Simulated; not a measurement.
# S8Au4, r2SCAN: a self-consistent calculation at fixed positions

Program: an electronic-structure code (development build), plane waves with its own PAW datasets. The cell is a known structure type with other elements put in, at an estimated volume. It was generated, and needn't be a real material.

## Input

Lengths are in Å, energies in eV and positions fractional. Keys for the starting density, mixing and convergence are left out.

```yaml
crystal:
  lattice:
    - [6.822168, 0.0, 0.0]
    - [0.0, 6.903597, 0.0]
    - [-3.313202, 0.0, 6.066766]
  atoms:
    - { symbol: S, position: [0.453, 0.402, 0.256] }
    - { symbol: S, position: [0.547, 0.902, 0.244] }
    - { symbol: S, position: [0.547, 0.598, 0.744] }
    - { symbol: S, position: [0.453, 0.098, 0.756] }
    - { symbol: Au, position: [0.238, 0.1286, 0.9848] }
    - { symbol: Au, position: [0.762, 0.6286, 0.5152] }
    - { symbol: Au, position: [0.762, 0.8714, 0.0152] }
    - { symbol: Au, position: [0.238, 0.3714, 0.4848] }
    - { symbol: S, position: [0.994, 0.165, 0.172] }
    - { symbol: S, position: [0.006, 0.665, 0.328] }
    - { symbol: S, position: [0.006, 0.835, 0.828] }
    - { symbol: S, position: [0.994, 0.335, 0.672] }
kpoints:
  mp_grid: { grid: [3, 3, 3], shift: [0.0, 0.0, 0.0] }
magnetization:
  spin_polarized: false
scf:
  occupations: { method: tetrahedron }
  lower_state_search: "off"
hamiltonian:
  pseudopotentials: { kind: paw }
  xc: r2scan
basis:
  ecutwfc: 500
```

## Result

- Free energy: -59894.4589 eV per cell, -4991.2049 eV per atom (its zero depends on the PAW datasets)
- Valence electrons: 124
- k-points at the start of the run: 10
- Spin: not polarised

Electrons near each atom are the smooth valence density's integral over a sphere (radii in Å: S 1.32, Au 1.40). The spheres may overlap, only waves up to 11 Å⁻¹ are summed, and the values aren't ionic charges.

| Atom | Electrons |
|---|---|
| S 1 | 5.09 |
| S 2 | 5.09 |
| S 3 | 5.09 |
| S 4 | 5.09 |
| Au 5 | 17.81 |
| Au 6 | 17.81 |
| Au 7 | 17.81 |
| Au 8 | 17.81 |
| S 9 | 5.17 |
| S 10 | 5.17 |
| S 11 | 5.17 |
| S 12 | 5.17 |

Long-wave Fourier components of the smooth valence density, as its integral over the cell times exp(-iG·r), in electrons:

| h k l | d, Å | Re | Im |
|---|---|---|---|
| 1 0 0 | 5.987 | 5.75 | 0.00 |
| 0 1 1 | 4.557 | 45.6 | 0.00 |
| 0 1 -1 | 4.557 | 45.6 | 0.00 |
| 1 1 0 | 4.523 | -45.3 | 0.00 |
| 1 -1 0 | 4.523 | 45.3 | 0.00 |
| 1 1 -1 | 4.488 | -1.60 | 0.00 |
| 1 -1 -1 | 4.488 | -1.60 | 0.00 |
| 1 0 -2 | 3.455 | -1.57 | 0.00 |
| 0 2 0 | 3.452 | -4.20 | 0.00 |
| 1 1 1 | 3.124 | 10.6 | 0.00 |
| 1 -1 1 | 3.124 | 10.6 | 0.00 |
| 1 1 -2 | 3.089 | -24.2 | 0.00 |
| 1 -1 -2 | 3.089 | 24.2 | 0.00 |
| 2 1 -1 | 3.058 | -25.1 | 0.00 |

This state isn't known to be the ground state.
